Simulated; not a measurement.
# BiAg, PBEsol: a self-consistent calculation at fixed positions

Program: an electronic-structure code (development build), plane waves with its own PAW datasets. The cell is a known structure type with other elements put in, then strained and with its atoms displaced. It was generated, and needn't be a real material.

## Input

Lengths are in Å, energies in eV and positions fractional. Keys for the starting density, mixing and convergence are left out.

```yaml
crystal:
  lattice:
    - [3.656436, 0.003599, -0.009246]
    - [0.003599, 3.632592, -0.00213]
    - [-0.009246, -0.00213, 3.680677]
  atoms:
    - { symbol: Bi, position: [0.965914, 0.979312, 0.039925] }
    - { symbol: Ag, position: [0.480479, 0.42288, 0.485812] }
kpoints:
  mp_grid: { grid: [5, 5, 5], shift: [0.5, 0.0, 0.0] }
magnetization:
  spin_polarized: false
scf:
  occupations: { method: cold, width: 0.1558 }
  lower_state_search: "off"
hamiltonian:
  pseudopotentials: { kind: paw }
  xc: pbesol
basis:
  ecutwfc: 420
```

## Result

- Free energy: -19763.8796 eV per cell, -9881.9398 eV per atom (its zero depends on the PAW datasets)
- Energy extrapolated to zero smearing: -19763.8776 eV per cell
- Valence electrons: 34
- k-points at the start of the run: 63
- Spin: not polarised

Electrons near each atom are the smooth valence density's integral over a sphere (radii in Å: Bi 1.40, Ag 1.40). The spheres may overlap, only waves up to 11 Å⁻¹ are summed, and the values aren't ionic charges.

| Atom | Electrons |
|---|---|
| Bi 1 | 12.78 |
| Ag 2 | 17.97 |

Long-wave Fourier components of the smooth valence density, as its integral over the cell times exp(-iG·r), in electrons:

| h k l | d, Å | Re | Im |
|---|---|---|---|
| 0 0 1 | 3.681 | -5.03 | -3.65 |
| 1 0 0 | 3.656 | -4.89 | 0.28 |
| 0 1 0 | 3.633 | -3.23 | -5.42 |
| 1 0 -1 | 2.601 | 17.1 | 3.32 |
| 1 0 1 | 2.587 | 17.5 | 2.12 |
| 0 1 -1 | 2.587 | 16.4 | 6.74 |
| 0 1 1 | 2.584 | 15.9 | 5.30 |
| 1 1 0 | 2.579 | 15.3 | 8.57 |
| 1 -1 0 | 2.575 | 16.9 | -3.41 |
| 1 1 -1 | 2.117 | -3.79 | -1.73 |
| 1 -1 -1 | 2.112 | -3.49 | 5.50 |
| 1 1 1 | 2.108 | -2.06 | -5.28 |
| 1 -1 1 | 2.107 | -3.86 | 1.61 |
| 0 0 2 | 1.840 | 10.5 | -0.47 |

This state isn't known to be the ground state.
